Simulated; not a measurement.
# Cu2Ni4O8, a composed functional +U: a self-consistent calculation at fixed positions

Program: an electronic-structure code (development build), plane waves with its own PAW datasets. The cell is a known structure type with other elements put in, at an estimated volume. It was generated, and needn't be a real material.

## Input

Lengths are in Å, energies in eV and positions fractional. Keys for the starting density, mixing and convergence are left out.

```yaml
crystal:
  lattice:
    - [-3.004354, 3.004354, 3.843546]
    - [3.004354, -3.004354, 3.843546]
    - [3.004354, 3.004354, -3.843546]
  atoms:
    - { symbol: Cu, position: [0.125, 0.875, 0.25], spin: 1.0 }
    - { symbol: Cu, position: [0.875, 0.125, 0.75], spin: 1.0 }
    - { symbol: Ni, position: [0.0, 0.5, 0.5], spin: 2.0 }
    - { symbol: Ni, position: [0.5, 0.5, 0.5], spin: 2.0 }
    - { symbol: Ni, position: [0.5, 0.5, 0.0], spin: 2.0 }
    - { symbol: Ni, position: [0.5, 0.0, 0.0], spin: 2.0 }
    - { symbol: O, position: [0.7106, 0.2413, 0.4693] }
    - { symbol: O, position: [0.2413, 0.272, 0.5307] }
    - { symbol: O, position: [0.272, 0.2413, 0.0307] }
    - { symbol: O, position: [0.2413, 0.7106, 0.9693] }
    - { symbol: O, position: [0.2894, 0.7587, 0.5307] }
    - { symbol: O, position: [0.7587, 0.2894, 0.0307] }
    - { symbol: O, position: [0.728, 0.7587, 0.9693] }
    - { symbol: O, position: [0.7587, 0.728, 0.4693] }
kpoints:
  mp_grid: { grid: [4, 4, 4], shift: [0.0, 0.0, 0.0] }
magnetization:
  spin_polarized: true
scf:
  occupations: { method: fermi_dirac }
hamiltonian:
  pseudopotentials: { kind: paw }
  xc: { exchange: pbe, correlation: lda }
  hubbard:
    projectors: all-electron-ortho-atomic
    sites:
      - { species: Cu, l: d, u_eff: 1.7 }
      - { species: Ni, l: d, u_eff: 3.13 }
basis:
  ecutwfc: 420
```

## Result

- Free energy: -41382.0170 eV per cell, -2955.8584 eV per atom (its zero depends on the PAW datasets)
- Energy extrapolated to zero smearing: -41381.9144 eV per cell
- Valence electrons: 158
- k-points at the start of the run: 36 (the crystal's symmetry wasn't imposed)
- Spin: collinear
- Total spin moment of the cell: about 2.0 μB

Electrons near each atom are the smooth valence density's integral over a sphere (radii in Å: Cu 1.40, Ni 1.38, O 0.95). The spheres may overlap, only waves up to 11 Å⁻¹ are summed, and the values aren't ionic charges. The spin moments are the program's own, from other spheres that don't overlap.

| Atom | Electrons | Spin moment, μB |
|---|---|---|
| Cu 1 | 19.19 | -0.55 |
| Cu 2 | 19.19 | -0.55 |
| Ni 3 | 18.02 | 1.04 |
| Ni 4 | 18.02 | 1.04 |
| Ni 5 | 18.02 | 1.04 |
| Ni 6 | 18.02 | 1.04 |
| O 7 | 5.67 | -0.14 |
| O 8 | 5.67 | -0.14 |
| O 9 | 5.67 | -0.14 |
| O 10 | 5.67 | -0.14 |
| O 11 | 5.67 | -0.14 |
| O 12 | 5.67 | -0.14 |
| O 13 | 5.67 | -0.14 |
| O 14 | 5.67 | -0.14 |

Long-wave Fourier components of the smooth valence density, as its integral over the cell times exp(-iG·r), in electrons:

| h k l | d, Å | Re | Im |
|---|---|---|---|
| 0 1 0 | 4.734 | -10.7 | 0.00 |
| 0 1 -1 | 4.734 | 10.7 | 0.00 |
| 1 0 0 | 4.734 | -10.7 | 0.00 |
| 1 0 -1 | 4.734 | -10.7 | 0.00 |
| 1 -1 1 | 3.004 | -30.2 | 0.00 |
| 1 -1 -1 | 3.004 | 30.2 | 0.00 |
| 0 2 -1 | 2.850 | -27.5 | 0.00 |
| 1 1 0 | 2.850 | 27.5 | 0.00 |
| 1 1 -2 | 2.850 | -27.5 | 0.00 |
| 2 0 -1 | 2.850 | 27.5 | 0.00 |
| 0 1 1 | 2.537 | 39.8 | 0.00 |
| 0 1 -2 | 2.537 | -39.8 | 0.00 |
| 1 0 1 | 2.537 | -39.8 | 0.00 |
| 1 0 -2 | 2.537 | -39.8 | 0.00 |

This state isn't known to be the ground state.
